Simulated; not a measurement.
# TmGa2Os2, r2SCAN: a self-consistent calculation at fixed positions

Program: an electronic-structure code (development build), plane waves with its own PAW datasets. The cell is a known structure type with other elements put in, at an estimated volume. It was generated, and needn't be a real material.

## Input

Lengths are in Å, energies in eV and positions fractional. Keys for the starting density, mixing and convergence are left out.

```yaml
crystal:
  lattice:
    - [0.0, 4.217582, 0.0]
    - [4.217582, 0.0, 0.0]
    - [2.108791, 2.108791, -4.919712]
  atoms:
    - { symbol: Tm, position: [0.0, 0.0, 0.0] }
    - { symbol: Ga, position: [0.375, 0.375, 0.25] }
    - { symbol: Ga, position: [0.625, 0.625, 0.75] }
    - { symbol: Os, position: [0.75, 0.25, 0.5] }
    - { symbol: Os, position: [0.25, 0.75, 0.5] }
kpoints:
  mp_grid: { grid: [5, 5, 4], shift: [0.5, 0.5, 0.5] }
magnetization:
  spin_polarized: false
scf:
  occupations: { method: fermi_dirac }
hamiltonian:
  pseudopotentials: { kind: paw }
  xc: r2scan
basis:
  ecutwfc: 500
```

## Result

- Free energy: -43298.4261 eV per cell, -8659.6852 eV per atom (its zero depends on the PAW datasets)
- Energy extrapolated to zero smearing: -43298.2295 eV per cell
- Valence electrons: 81
- k-points at the start of the run: 50 (the crystal's symmetry wasn't imposed)
- Spin: not polarised

Electrons near each atom are the smooth valence density's integral over a sphere (radii in Å: Tm 1.40, Ga 1.40, Os 1.40). The spheres may overlap, only waves up to 11 Å⁻¹ are summed, and the values aren't ionic charges.

| Atom | Electrons |
|---|---|
| Tm 1 | 20.79 |
| Ga 2 | 12.81 |
| Ga 3 | 12.81 |
| Os 4 | 15.03 |
| Os 5 | 15.03 |

Long-wave Fourier components of the smooth valence density, as its integral over the cell times exp(-iG·r), in electrons:

| h k l | d, Å | Re | Im |
|---|---|---|---|
| 0 0 1 | 4.920 | -6.35 | 0.00 |
| 0 1 0 | 3.877 | 3.30 | 0.00 |
| 0 1 1 | 3.877 | 3.30 | 0.00 |
| 1 0 0 | 3.877 | 3.30 | 0.00 |
| 1 0 1 | 3.877 | 3.30 | 0.00 |
| 1 1 1 | 2.982 | 15.8 | 0.00 |
| 1 -1 0 | 2.982 | 15.8 | 0.00 |
| 0 1 2 | 2.589 | 26.2 | 0.00 |
| 0 1 -1 | 2.589 | 26.2 | 0.00 |
| 1 0 2 | 2.589 | 26.2 | 0.00 |
| 1 0 -1 | 2.589 | 26.2 | 0.00 |
| 1 1 0 | 2.550 | 29.2 | 0.00 |
| 1 1 2 | 2.550 | 29.2 | 0.00 |
| 1 -1 1 | 2.550 | 29.2 | 0.00 |

This state isn't known to be the ground state.
